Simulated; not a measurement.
# S6B2Ce2, PBE +U: a self-consistent calculation at fixed positions

Program: an electronic-structure code (development build), plane waves with its own PAW datasets. The cell is a known structure type with other elements put in, at an estimated volume. It was generated, and needn't be a real material.

## Input

Lengths are in Å, energies in eV and positions fractional. Keys for the starting density, mixing and convergence are left out.

```yaml
crystal:
  lattice:
    - [4.27441035, 0.0, 0.0]
    - [0.0, 8.54882069, 0.0]
    - [0.0, 0.0, 5.41779555]
  atoms:
    - { symbol: S, position: [0.5, 0.25, 0.1201], spin: 0.0 }
    - { symbol: S, position: [0.5, 0.75, 0.1201], spin: 0.0 }
    - { symbol: B, position: [0.5, 0.25, 0.68], spin: 0.0 }
    - { symbol: B, position: [0.5, 0.75, 0.68], spin: 0.0 }
    - { symbol: S, position: [0.0, 0.25, 0.5209], spin: 0.0 }
    - { symbol: S, position: [0.0, 0.75, 0.5209], spin: 0.0 }
    - { symbol: S, position: [0.5, 0.0, 0.5209], spin: 0.0 }
    - { symbol: S, position: [0.5, 0.5, 0.5209], spin: 0.0 }
    - { symbol: Ce, position: [0.0, 0.0, 0.0], spin: 1.0 }
    - { symbol: Ce, position: [0.0, 0.5, 0.0], spin: -1.0 }
kpoints:
  mp_grid: { grid: [4, 2, 4], shift: [0.0, 0.0, 0.0] }
magnetization:
  spin_polarized: true
scf:
  occupations: { method: gaussian, width: 0.0552 }
hamiltonian:
  pseudopotentials: { kind: paw }
  xc: pbe
  hubbard:
    projectors: all-electron-ortho-atomic
    sites: [{ species: Ce, l: f, u_eff: 7.04 }]
basis:
  ecutwfc: 420
```

## Result

- Free energy: -18876.8338 eV per cell, -1887.6834 eV per atom (its zero depends on the PAW datasets)
- Energy extrapolated to zero smearing: -18876.8294 eV per cell
- Valence electrons: 66
- k-points at the start of the run: 20 (the crystal's symmetry wasn't imposed)
- Spin: collinear
- Total spin moment of the cell: about 0.0 μB

Electrons near each atom are the smooth valence density's integral over a sphere (radii in Å: S 1.32, B 1.15, Ce 1.40). The spheres may overlap, only waves up to 11 Å⁻¹ are summed, and the values aren't ionic charges. The spin moments are the program's own, from other spheres that don't overlap.

| Atom | Electrons | Spin moment, μB |
|---|---|---|
| S 1 | 5.24 | 0.00 |
| S 2 | 5.24 | 0.00 |
| B 3 | 2.29 | 0.00 |
| B 4 | 2.29 | 0.00 |
| S 5 | 5.21 | 0.00 |
| S 6 | 5.21 | 0.00 |
| S 7 | 5.21 | -0.01 |
| S 8 | 5.21 | 0.01 |
| Ce 9 | 9.09 | 1.00 |
| Ce 10 | 9.09 | -1.00 |

Long-wave Fourier components of the smooth valence density, as its integral over the cell times exp(-iG·r), in electrons:

| h k l | d, Å | Re | Im |
|---|---|---|---|
| 0 0 1 | 5.418 | 3.15 | 0.20 |
| 1 0 0 | 4.274 | 2.29 | 0.00 |
| 0 2 0 | 4.274 | 2.29 | 0.00 |
| 1 0 1 | 3.356 | 7.11 | 1.60 |
| 1 0 -1 | 3.356 | 7.11 | -1.60 |
| 0 2 1 | 3.356 | 7.11 | 1.60 |
| 0 2 -1 | 3.356 | 7.11 | -1.60 |
| 1 2 0 | 3.022 | 6.21 | 0.00 |
| 1 -2 0 | 3.022 | 6.23 | 0.00 |
| 0 0 2 | 2.709 | 14.9 | -8.30 |
| 1 2 1 | 2.639 | 17.3 | -2.11 |
| 1 2 -1 | 2.639 | 17.3 | 2.11 |
| 1 -2 1 | 2.639 | 17.3 | -2.11 |
| 1 -2 -1 | 2.639 | 17.3 | 2.11 |

This state isn't known to be the ground state. An open f shell has many self-consistent states, and a run often ends in a higher one.
